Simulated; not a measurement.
# B6Th, PBEsol: a self-consistent calculation at fixed positions

Program: an electronic-structure code (development build), plane waves with its own PAW datasets. The cell is strained, with displaced atoms. It was generated, and needn't be a real material.

## Input

Lengths are in Å, energies in eV and positions fractional. Keys for the starting density, mixing and convergence are left out.

```yaml
crystal:
  lattice:
    - [4.136552, 0.147362, -0.025303]
    - [0.147362, 4.286663, -0.124795]
    - [-0.025303, -0.124795, 4.081902]
  atoms:
    - { symbol: B, position: [0.167897, 0.524046, 0.493052] }
    - { symbol: B, position: [0.524093, 0.180907, 0.502494] }
    - { symbol: B, position: [0.78383, 0.449078, 0.498899] }
    - { symbol: B, position: [0.485401, 0.766111, 0.477276] }
    - { symbol: B, position: [0.5106, 0.515934, 0.208711] }
    - { symbol: B, position: [0.46417, 0.498787, 0.797278] }
    - { symbol: Th, position: [0.00102, 0.994504, 0.984894] }
kpoints:
  mp_grid: { grid: [4, 4, 5], shift: [0.5, 0.0, 0.5] }
magnetization:
  spin_polarized: false
scf:
  occupations: { method: fermi_dirac }
  lower_state_search: "off"
hamiltonian:
  pseudopotentials: { kind: paw }
  xc: pbesol
basis:
  ecutwfc: 420
```

## Result

- Free energy: -13974.0054 eV per cell, -1996.2865 eV per atom (its zero depends on the PAW datasets)
- Energy extrapolated to zero smearing: -13973.9726 eV per cell
- Valence electrons: 30
- k-points at the start of the run: 40
- Spin: not polarised

Electrons near each atom are the smooth valence density's integral over a sphere (radii in Å: B 1.15, Th 1.40). The spheres may overlap, only waves up to 11 Å⁻¹ are summed, and the values aren't ionic charges.

| Atom | Electrons |
|---|---|
| B 1 | 3.45 |
| B 2 | 3.35 |
| B 3 | 3.77 |
| B 4 | 3.73 |
| B 5 | 3.79 |
| B 6 | 3.52 |
| Th 7 | 8.52 |

Long-wave Fourier components of the smooth valence density, as its integral over the cell times exp(-iG·r), in electrons:

| h k l | d, Å | Re | Im |
|---|---|---|---|
| 0 1 0 | 4.273 | -0.52 | 0.28 |
| 1 0 0 | 4.129 | -0.26 | -0.01 |
| 0 0 1 | 4.076 | -0.70 | 0.21 |
| 1 1 0 | 3.078 | 6.20 | -0.02 |
| 0 1 -1 | 3.041 | 4.76 | -0.19 |
| 1 0 -1 | 2.914 | 4.12 | -0.94 |
| 1 0 1 | 2.888 | 4.71 | 0.19 |
| 1 -1 0 | 2.871 | 3.54 | 0.32 |
| 0 1 1 | 2.866 | 4.87 | 0.66 |
| 1 1 -1 | 2.517 | 4.27 | 0.07 |
| 1 1 1 | 2.400 | 2.58 | 0.39 |
| 1 -1 1 | 2.385 | 4.43 | 0.10 |
| 1 -1 -1 | 2.312 | 3.91 | -0.23 |
| 0 2 0 | 2.136 | 2.91 | -0.24 |

This state isn't known to be the ground state.
